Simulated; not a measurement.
# Mg2Dy4Si4, PBE: a self-consistent calculation at fixed positions

Program: an electronic-structure code (development build), plane waves with its own PAW datasets. The cell is strained, with displaced atoms. It was generated, and needn't be a real material.

## Input

Lengths are in Å, energies in eV and positions fractional. Keys for the starting density, mixing and convergence are left out.

```yaml
crystal:
  lattice:
    - [7.119994, -0.033714, -0.120574]
    - [-0.033714, 7.170962, -0.038656]
    - [-0.070784, -0.022693, 4.197816]
  atoms:
    - { symbol: Mg, position: [0.001517, 0.989643, 0.002774] }
    - { symbol: Mg, position: [0.49846, 0.506452, 0.989495] }
    - { symbol: Dy, position: [0.180994, 0.678028, 0.534153] }
    - { symbol: Dy, position: [0.322986, 0.16784, 0.516024] }
    - { symbol: Dy, position: [0.80491, 0.323657, 0.476802] }
    - { symbol: Dy, position: [0.673692, 0.822107, 0.491606] }
    - { symbol: Si, position: [0.385202, 0.889743, 0.99145] }
    - { symbol: Si, position: [0.117761, 0.380648, 0.994065] }
    - { symbol: Si, position: [0.617888, 0.121321, 0.005164] }
    - { symbol: Si, position: [0.872542, 0.620541, 0.988683] }
kpoints:
  mp_grid: { grid: [3, 3, 4], shift: [0.0, 0.5, 0.0] }
magnetization:
  spin_polarized: false
scf:
  occupations: { method: fermi_dirac, width: 0.02 }
  lower_state_search: "off"
hamiltonian:
  pseudopotentials: { kind: paw }
  xc: pbe
basis:
  ecutwfc: 420
```

## Result

- Free energy: -48801.9675 eV per cell, -4880.1967 eV per atom (its zero depends on the PAW datasets)
- Energy extrapolated to zero smearing: -48801.8839 eV per cell
- Valence electrons: 116
- k-points at the start of the run: 19
- Spin: not polarised

Electrons near each atom are the smooth valence density's integral over a sphere (radii in Å: Mg 1.40, Dy 1.40, Si 1.40). The spheres may overlap, only waves up to 11 Å⁻¹ are summed, and the values aren't ionic charges.

| Atom | Electrons |
|---|---|
| Mg 1 | 8.98 |
| Mg 2 | 9.01 |
| Dy 3 | 17.94 |
| Dy 4 | 17.95 |
| Dy 5 | 17.95 |
| Dy 6 | 17.96 |
| Si 7 | 3.50 |
| Si 8 | 3.33 |
| Si 9 | 3.48 |
| Si 10 | 3.39 |

Long-wave Fourier components of the smooth valence density, as its integral over the cell times exp(-iG·r), in electrons:

| h k l | d, Å | Re | Im |
|---|---|---|---|
| 0 1 0 | 7.170 | 0.98 | 1.44 |
| 1 0 0 | 7.117 | -2.83 | 0.45 |
| 1 -1 0 | 5.076 | -2.29 | -2.41 |
| 1 1 0 | 5.027 | 0.10 | -0.44 |
| 0 0 1 | 4.196 | -36.2 | 2.49 |
| 1 0 -1 | 3.669 | -4.68 | -0.36 |
| 0 1 -1 | 3.639 | 2.08 | 1.13 |
| 0 1 1 | 3.604 | -3.62 | -0.42 |
| 0 2 0 | 3.585 | -17.5 | -0.49 |
| 1 0 1 | 3.562 | 8.84 | -0.84 |
| 2 0 0 | 3.558 | -21.0 | -2.12 |
| 1 1 -1 | 3.272 | 24.3 | 0.68 |
| 1 -1 -1 | 3.260 | 21.2 | 1.61 |
| 1 -2 0 | 3.214 | 35.6 | -2.55 |

This state isn't known to be the ground state.
